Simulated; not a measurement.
# La4Rh7, a composed functional: a self-consistent calculation at fixed positions

Program: an electronic-structure code (development build), plane waves with its own PAW datasets. The cell is a crystal's, with a point defect. It was generated, and needn't be a real material.

## Input

Lengths are in Å, energies in eV and positions fractional. Keys for the starting density, mixing and convergence are left out.

```yaml
crystal:
  lattice:
    - [6.775768, 3.929406, -3.796058]
    - [-2.179529, 3.920292, 3.922002]
    - [2.303053, -3.863787, 3.936595]
  atoms:
    - { symbol: La, position: [0.994469, 0.99679, 0.021219] }
    - { symbol: La, position: [0.008146, 0.524434, 0.51196] }
    - { symbol: La, position: [0.503717, 0.509238, 0.992586] }
    - { symbol: La, position: [0.496571, 0.994611, 0.498354] }
    - { symbol: Rh, position: [0.166164, 0.082028, 0.587631] }
    - { symbol: Rh, position: [0.654774, 0.084701, 0.107625] }
    - { symbol: Rh, position: [0.667399, 0.609159, 0.588342] }
    - { symbol: Rh, position: [0.328816, 0.414705, 0.393065] }
    - { symbol: Rh, position: [0.333988, 0.921609, 0.907892] }
    - { symbol: Rh, position: [0.825663, 0.900001, 0.408953] }
    - { symbol: Rh, position: [0.828443, 0.394734, 0.910157] }
kpoints:
  mp_grid: { grid: [3, 3, 3], shift: [0.5, 0.5, 0.5] }
magnetization:
  spin_polarized: false
scf:
  occupations: { method: fermi_dirac }
  lower_state_search: "off"
hamiltonian:
  pseudopotentials: { kind: paw }
  xc: { exchange: r2scan, correlation: pbesol }
basis:
  ecutwfc: 500
```

## Result

- Free energy: -70064.8823 eV per cell, -6369.5348 eV per atom (its zero depends on the PAW datasets)
- Energy extrapolated to zero smearing: -70064.6784 eV per cell
- Valence electrons: 163
- k-points at the start of the run: 14
- Spin: not polarised

Electrons near each atom are the smooth valence density's integral over a sphere (radii in Å: La 1.40, Rh 1.40). The spheres may overlap, only waves up to 11 Å⁻¹ are summed, and the values aren't ionic charges.

| Atom | Electrons |
|---|---|
| La 1 | 8.13 |
| La 2 | 8.13 |
| La 3 | 8.14 |
| La 4 | 8.16 |
| Rh 5 | 16.25 |
| Rh 6 | 16.26 |
| Rh 7 | 16.25 |
| Rh 8 | 16.14 |
| Rh 9 | 16.23 |
| Rh 10 | 16.29 |
| Rh 11 | 16.14 |

Long-wave Fourier components of the smooth valence density, as its integral over the cell times exp(-iG·r), in electrons:

| h k l | d, Å | Re | Im |
|---|---|---|---|
| 1 0 0 | 7.897 | -9.63 | 13.5 |
| 0 0 1 | 5.590 | -12.8 | 4.91 |
| 0 1 0 | 5.580 | 14.9 | -4.31 |
| 1 0 -1 | 5.502 | -13.7 | 5.12 |
| 1 -1 0 | 5.481 | 12.9 | -6.21 |
| 0 1 -1 | 4.491 | 13.4 | -4.44 |
| 1 1 0 | 3.983 | -3.56 | -12.1 |
| 1 0 1 | 3.983 | -0.42 | 13.1 |
| 2 0 0 | 3.948 | -22.8 | 8.80 |
| 1 -1 -1 | 3.928 | -66.3 | 1.32 |
| 1 1 -1 | 3.908 | -23.1 | -12.5 |
| 1 -1 1 | 3.900 | -20.5 | -12.4 |
| 2 0 -1 | 3.888 | 2.95 | 14.1 |
| 2 -1 0 | 3.877 | -0.53 | -12.8 |

This state isn't known to be the ground state.
